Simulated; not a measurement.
# Ta2O5, r2SCAN: a self-consistent calculation at fixed positions

Program: an electronic-structure code (development build), plane waves with its own PAW datasets. The cell is strained, with displaced atoms. It was generated, and needn't be a real material.

## Input

Lengths are in Å, energies in eV and positions fractional. Keys for the starting density, mixing and convergence are left out.

```yaml
crystal:
  lattice:
    - [2.59152468, 2.30645578, -0.05278843]
    - [2.5679009, -2.28018714, -0.00047932]
    - [1.86189314, 0.07108977, -5.5213432]
  atoms:
    - { symbol: Ta, position: [0.21169713, 0.23074, 0.72446853] }
    - { symbol: Ta, position: [0.77542445, 0.78507525, 0.26705213] }
    - { symbol: O, position: [0.34998823, 0.03404559, 0.0710863] }
    - { symbol: O, position: [0.00251742, 0.64290046, 0.92571041] }
    - { symbol: O, position: [0.78260696, 0.39913564, 0.65490881] }
    - { symbol: O, position: [0.57847188, 0.22880664, 0.33904234] }
    - { symbol: O, position: [0.18847191, 0.78641187, 0.50367662] }
kpoints:
  mp_grid: { grid: [5, 5, 3], shift: [0.5, 0.0, 0.0] }
magnetization:
  spin_polarized: false
scf:
  occupations: { method: gaussian, width: 0.063 }
  lower_state_search: "off"
hamiltonian:
  pseudopotentials: { kind: paw }
  xc: r2scan
basis:
  ecutwfc: 500
```

## Result

- Free energy: -22732.7498 eV per cell, -3247.5357 eV per atom (its zero depends on the PAW datasets)
- Energy extrapolated to zero smearing: -22732.7498 eV per cell
- Valence electrons: 56
- k-points at the start of the run: 38
- Spin: not polarised

Electrons near each atom are the smooth valence density's integral over a sphere (radii in Å: Ta 1.40, O 0.95). The spheres may overlap, only waves up to 11 Å⁻¹ are summed, and the values aren't ionic charges.

| Atom | Electrons |
|---|---|
| Ta 1 | 12.47 |
| Ta 2 | 12.16 |
| O 3 | 5.81 |
| O 4 | 5.86 |
| O 5 | 6.16 |
| O 6 | 6.11 |
| O 7 | 5.93 |

Long-wave Fourier components of the smooth valence density, as its integral over the cell times exp(-iG·r), in electrons:

| h k l | d, Å | Re | Im |
|---|---|---|---|
| 0 0 1 | 5.501 | -4.23 | 0.06 |
| 1 0 0 | 3.343 | 3.37 | -1.39 |
| 0 1 0 | 3.335 | 1.98 | -0.29 |
| 1 0 1 | 3.225 | 11.1 | 5.65 |
| 0 1 1 | 3.160 | 11.3 | -5.35 |
| 0 0 2 | 2.750 | -5.09 | -0.81 |
| 0 1 -1 | 2.619 | -5.64 | 8.66 |
| 1 0 -1 | 2.592 | -6.45 | -9.43 |
| 1 1 1 | 2.561 | -2.00 | 0.39 |
| 1 1 0 | 2.436 | -7.53 | 1.27 |
| 1 0 2 | 2.433 | -1.71 | -7.37 |
| 0 1 2 | 2.380 | -3.07 | 6.07 |
| 1 -1 0 | 2.293 | -2.69 | -12.9 |
| 1 1 2 | 2.223 | -3.68 | 0.69 |

This state isn't known to be the ground state.
